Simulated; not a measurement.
# ZnSe, a composed functional: a self-consistent calculation at fixed positions

Program: an electronic-structure code (development build), plane waves with its own PAW datasets. The cell matches entry 1538613 of the Crystallography Open Database, at 0.961 times its volume per atom.

## Input

Lengths are in Å, energies in eV and positions fractional. Keys for the starting density, mixing and convergence are left out.

```yaml
crystal:
  lattice:
    - [0.0, 2.84861012, 2.84861012]
    - [2.84861012, 0.0, 2.84861012]
    - [2.84861012, 2.84861012, 0.0]
  atoms:
    - { symbol: Zn, position: [0.25, 0.25, 0.25] }
    - { symbol: Se, position: [0.0, 0.0, 0.0] }
kpoints:
  mp_grid: { grid: [6, 6, 6], shift: [0.0, 0.0, 0.0] }
magnetization:
  spin_polarized: false
scf:
  occupations: { method: fermi_dirac, width: 0.0147 }
  lower_state_search: "off"
hamiltonian:
  pseudopotentials: { kind: paw }
  xc: { exchange: { rpbe: 0.7, rpw86: 0.3 }, correlation: pbe }
basis:
  ecutwfc: 420
```

## Result

- Free energy: -8816.4222 eV per cell, -4408.2111 eV per atom (its zero depends on the PAW datasets)
- Energy extrapolated to zero smearing: -8816.4222 eV per cell
- Valence electrons: 28
- k-points at the start of the run: 16
- Spin: not polarised

Electrons near each atom are the smooth valence density's integral over a sphere (radii in Å: Zn 1.40, Se 1.40). The spheres may overlap, only waves up to 11 Å⁻¹ are summed, and the values aren't ionic charges.

| Atom | Electrons |
|---|---|
| Zn 1 | 11.31 |
| Se 2 | 15.17 |

Long-wave Fourier components of the smooth valence density, as its integral over the cell times exp(-iG·r), in electrons:

| h k l | d, Å | Re | Im |
|---|---|---|---|
| 0 0 1 | 3.289 | 11.6 | -8.81 |
| 0 1 0 | 3.289 | 11.6 | -8.81 |
| 1 0 0 | 3.289 | 11.6 | -8.81 |
| 1 1 1 | 3.289 | 11.6 | 8.81 |
| 0 1 1 | 2.849 | 2.35 | 0.00 |
| 1 0 1 | 2.849 | 2.35 | 0.00 |
| 1 1 0 | 2.849 | 2.35 | 0.00 |
| 0 1 -1 | 2.014 | 14.3 | 0.00 |
| 1 0 -1 | 2.014 | 14.3 | 0.00 |
| 1 1 2 | 2.014 | 14.3 | 0.00 |
| 1 2 1 | 2.014 | 14.3 | 0.00 |
| 1 -1 0 | 2.014 | 14.3 | 0.00 |
| 2 1 1 | 2.014 | 14.3 | 0.00 |
| 0 1 2 | 1.718 | 6.56 | 5.56 |

This state isn't known to be the ground state.
